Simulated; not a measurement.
# Ba3V2O8, a composed functional: a self-consistent calculation at fixed positions

Program: an electronic-structure code (development build), plane waves with its own PAW datasets. The cell is strained, with displaced atoms. It was generated, and needn't be a real material.

## Input

Lengths are in Å, energies in eV and positions fractional. Keys for the starting density, mixing and convergence are left out.

```yaml
crystal:
  lattice:
    - [2.96479344, 1.73610336, 7.3818275]
    - [-2.8582035, 1.71832947, 7.3425894]
    - [0.03790233, -3.41768106, 7.35356529]
  atoms:
    - { symbol: Ba, position: [0.99292822, 0.00431276, 0.99972333] }
    - { symbol: Ba, position: [0.8140925, 0.79849769, 0.77734013] }
    - { symbol: Ba, position: [0.19776945, 0.19867254, 0.21547347] }
    - { symbol: V, position: [0.58751371, 0.59687208, 0.59982677], spin: 2.0 }
    - { symbol: V, position: [0.37256002, 0.41546745, 0.42074422], spin: 2.0 }
    - { symbol: O, position: [0.66781681, 0.65162137, 0.68135644] }
    - { symbol: O, position: [0.32896371, 0.33656498, 0.33540449] }
    - { symbol: O, position: [0.74186647, 0.23537279, 0.7193916] }
    - { symbol: O, position: [0.70729708, 0.72117679, 0.26395871] }
    - { symbol: O, position: [0.26868152, 0.72582311, 0.71222521] }
    - { symbol: O, position: [0.26329271, 0.77028079, 0.28128178] }
    - { symbol: O, position: [0.74975221, 0.28500162, 0.27520038] }
    - { symbol: O, position: [0.27108345, 0.27846925, 0.74809608] }
kpoints:
  mp_grid: { grid: [4, 4, 4], shift: [0.0, 0.5, 0.5] }
magnetization:
  spin_polarized: true
scf:
  occupations: { method: fermi_dirac }
hamiltonian:
  pseudopotentials: { kind: paw }
  xc: { exchange: rpw86, correlation: lda }
basis:
  ecutwfc: 420
```

## Result

- Free energy: -28792.8940 eV per cell, -2214.8380 eV per atom (its zero depends on the PAW datasets)
- Energy extrapolated to zero smearing: -28792.8940 eV per cell
- Valence electrons: 104
- k-points at the start of the run: 32
- Spin: collinear, with every site's spin moment under 0.01 μB

Electrons near each atom are the smooth valence density's integral over a sphere (radii in Å: Ba 1.40, V 1.40, O 0.95). The spheres may overlap, only waves up to 11 Å⁻¹ are summed, and the values aren't ionic charges.

| Atom | Electrons |
|---|---|
| Ba 1 | 7.32 |
| Ba 2 | 7.33 |
| Ba 3 | 7.33 |
| V 4 | 15.55 |
| V 5 | 15.07 |
| O 6 | 5.82 |
| O 7 | 5.91 |
| O 8 | 5.70 |
| O 9 | 5.74 |
| O 10 | 5.85 |
| O 11 | 5.69 |
| O 12 | 5.63 |
| O 13 | 5.77 |

Long-wave Fourier components of the smooth valence density, as its integral over the cell times exp(-iG·r), in electrons:

| h k l | d, Å | Re | Im |
|---|---|---|---|
| 1 1 1 | 7.359 | 1.05 | 0.48 |
| 0 0 1 | 5.007 | -19.0 | 1.38 |
| 1 0 0 | 4.965 | -14.4 | -1.92 |
| 0 1 0 | 4.916 | -16.3 | 0.34 |
| 1 1 0 | 4.669 | 9.78 | -1.45 |
| 1 0 1 | 4.613 | 7.68 | 1.37 |
| 0 1 1 | 4.592 | 10.1 | -1.95 |
| 2 1 1 | 3.763 | -19.9 | -3.53 |
| 1 1 2 | 3.757 | -16.4 | 1.47 |
| 1 2 1 | 3.709 | -19.4 | 0.06 |
| 2 2 2 | 3.679 | -23.6 | 0.22 |
| 2 2 1 | 3.356 | 22.3 | 3.08 |
| 2 1 2 | 3.342 | 21.2 | 1.44 |
| 1 2 2 | 3.311 | 20.2 | -0.99 |

This state isn't known to be the ground state.
